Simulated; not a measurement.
# TbCl4BrBi2, PBE: a self-consistent calculation at fixed positions

Program: an electronic-structure code (development build), plane waves with its own PAW datasets. The cell is a known structure type with other elements put in, then strained and with its atoms displaced. It was generated, and needn't be a real material.

## Input

Lengths are in Å, energies in eV and positions fractional. Keys for the starting density, mixing and convergence are left out.

```yaml
crystal:
  lattice:
    - [4.298448, -0.004575, 0.011848]
    - [-0.004575, 4.421588, 0.000494]
    - [0.02796, 0.001165, 10.455137]
  atoms:
    - { symbol: Tb, position: [0.9932, 0.072537, 0.005258] }
    - { symbol: Cl, position: [0.480195, 0.982572, 0.837033] }
    - { symbol: Cl, position: [0.034021, 0.537515, 0.835601] }
    - { symbol: Cl, position: [0.382756, 0.942264, 0.162294] }
    - { symbol: Cl, position: [0.95645, 0.479984, 0.143758] }
    - { symbol: Br, position: [0.973473, 0.985845, 0.514734] }
    - { symbol: Bi, position: [0.498405, 0.476389, 0.717102] }
    - { symbol: Bi, position: [0.424912, 0.575362, 0.269426] }
kpoints:
  mp_grid: { grid: [4, 4, 2], shift: [0.0, 0.0, 0.5] }
magnetization:
  spin_polarized: false
scf:
  occupations: { method: cold, width: 0.0436 }
  lower_state_search: "off"
hamiltonian:
  pseudopotentials: { kind: paw }
  xc: pbe
basis:
  ecutwfc: 420
```

## Result

- Free energy: -41830.8230 eV per cell, -5228.8529 eV per atom (its zero depends on the PAW datasets)
- Energy extrapolated to zero smearing: -41830.8210 eV per cell
- Valence electrons: 84
- k-points at the start of the run: 16
- Spin: not polarised

Electrons near each atom are the smooth valence density's integral over a sphere (radii in Å: Tb 1.40, Cl 1.28, Br 1.40, Bi 1.40). The spheres may overlap, only waves up to 11 Å⁻¹ are summed, and the values aren't ionic charges.

| Atom | Electrons |
|---|---|
| Tb 1 | 17.25 |
| Cl 2 | 6.41 |
| Cl 3 | 6.46 |
| Cl 4 | 6.90 |
| Cl 5 | 6.56 |
| Br 6 | 5.98 |
| Bi 7 | 12.89 |
| Bi 8 | 13.40 |

Long-wave Fourier components of the smooth valence density, as its integral over the cell times exp(-iG·r), in electrons:

| h k l | d, Å | Re | Im |
|---|---|---|---|
| 0 0 1 | 10.455 | 21.1 | 0.30 |
| 0 0 2 | 5.228 | -9.94 | -4.40 |
| 0 1 0 | 4.422 | -2.52 | 0.07 |
| 1 0 0 | 4.298 | 0.13 | -7.25 |
| 0 1 1 | 4.073 | 16.3 | -6.40 |
| 0 1 -1 | 4.072 | 5.55 | -4.80 |
| 1 0 1 | 3.983 | 8.94 | -2.87 |
| 1 0 -1 | 3.968 | 18.6 | 0.37 |
| 0 0 3 | 3.485 | 1.45 | -0.85 |
| 0 1 2 | 3.376 | 27.4 | -8.38 |
| 0 1 -2 | 3.376 | 32.0 | -10.0 |
| 1 0 2 | 3.329 | 32.7 | 5.45 |
| 1 0 -2 | 3.311 | 30.9 | 7.61 |
| 1 -1 0 | 3.085 | 12.1 | 9.41 |

This state isn't known to be the ground state.
